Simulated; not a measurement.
# F6Cs2Zr, r2SCAN with spin-orbit coupling: a self-consistent calculation at fixed positions

Program: an electronic-structure code (development build), plane waves with its own PAW datasets. The cell is a known structure type with other elements put in, at an estimated volume. It was generated, and needn't be a real material.

## Input

Lengths are in Å, energies in eV and positions fractional. Keys for the starting density, mixing and convergence are left out.

```yaml
crystal:
  lattice:
    - [6.255924, 0.0, 0.0]
    - [-3.127962, 5.417793, 0.0]
    - [0.0, 0.0, 4.895058]
  atoms:
    - { symbol: F, position: [0.167, 0.833, 0.206] }
    - { symbol: F, position: [0.167, 0.334, 0.206] }
    - { symbol: F, position: [0.666, 0.833, 0.206] }
    - { symbol: F, position: [0.833, 0.167, 0.794] }
    - { symbol: F, position: [0.334, 0.167, 0.794] }
    - { symbol: F, position: [0.833, 0.666, 0.794] }
    - { symbol: Cs, position: [0.3333, 0.6667, 0.691] }
    - { symbol: Cs, position: [0.6667, 0.3333, 0.309] }
    - { symbol: Zr, position: [0.0, 0.0, 0.0] }
kpoints:
  mp_grid: { grid: [4, 4, 4], shift: [0.0, 0.0, 0.5] }
magnetization:
  noncollinear: true
  spin_orbit: true
scf:
  occupations: { method: gaussian, width: 0.0946 }
hamiltonian:
  pseudopotentials: { kind: paw_fr }
  xc: r2scan
basis:
  ecutwfc: 500
```

## Result

- Free energy: -20409.7906 eV per cell, -2267.7545 eV per atom (its zero depends on the PAW datasets)
- Energy extrapolated to zero smearing: -20409.7906 eV per cell
- Valence electrons: 72
- k-points at the start of the run: 20
- Spin: spinor wavefunctions, with every site's spin moment under 0.01 μB

Electrons near each atom are the smooth valence density's integral over a sphere (radii in Å: F 0.96, Cs 1.40, Zr 1.40). The spheres may overlap, only waves up to 11 Å⁻¹ are summed, and the values aren't ionic charges.

| Atom | Electrons |
|---|---|
| F 1 | 6.74 |
| F 2 | 6.74 |
| F 3 | 6.74 |
| F 4 | 6.74 |
| F 5 | 6.74 |
| F 6 | 6.74 |
| Cs 7 | 6.71 |
| Cs 8 | 6.71 |
| Zr 9 | 10.14 |

Long-wave Fourier components of the smooth valence density, as its integral over the cell times exp(-iG·r), in electrons:

| h k l | d, Å | Re | Im |
|---|---|---|---|
| 0 1 0 | 5.418 | 9.22 | 0.00 |
| 1 0 0 | 5.418 | 9.22 | 0.00 |
| 1 -1 0 | 5.418 | 9.22 | 0.00 |
| 0 0 1 | 4.895 | 15.0 | 0.00 |
| 0 1 1 | 3.632 | 13.4 | 0.00 |
| 0 1 -1 | 3.632 | 6.66 | 0.00 |
| 1 0 1 | 3.632 | 6.66 | 0.00 |
| 1 0 -1 | 3.632 | 13.4 | 0.00 |
| 1 -1 1 | 3.632 | 13.4 | 0.00 |
| 1 -1 -1 | 3.632 | 6.66 | 0.00 |
| 1 1 0 | 3.128 | 1.15 | 0.00 |
| 1 -2 0 | 3.128 | 1.15 | 0.00 |
| 2 -1 0 | 3.128 | 1.15 | 0.00 |
| 0 2 0 | 2.709 | -12.9 | 0.00 |

This state isn't known to be the ground state.
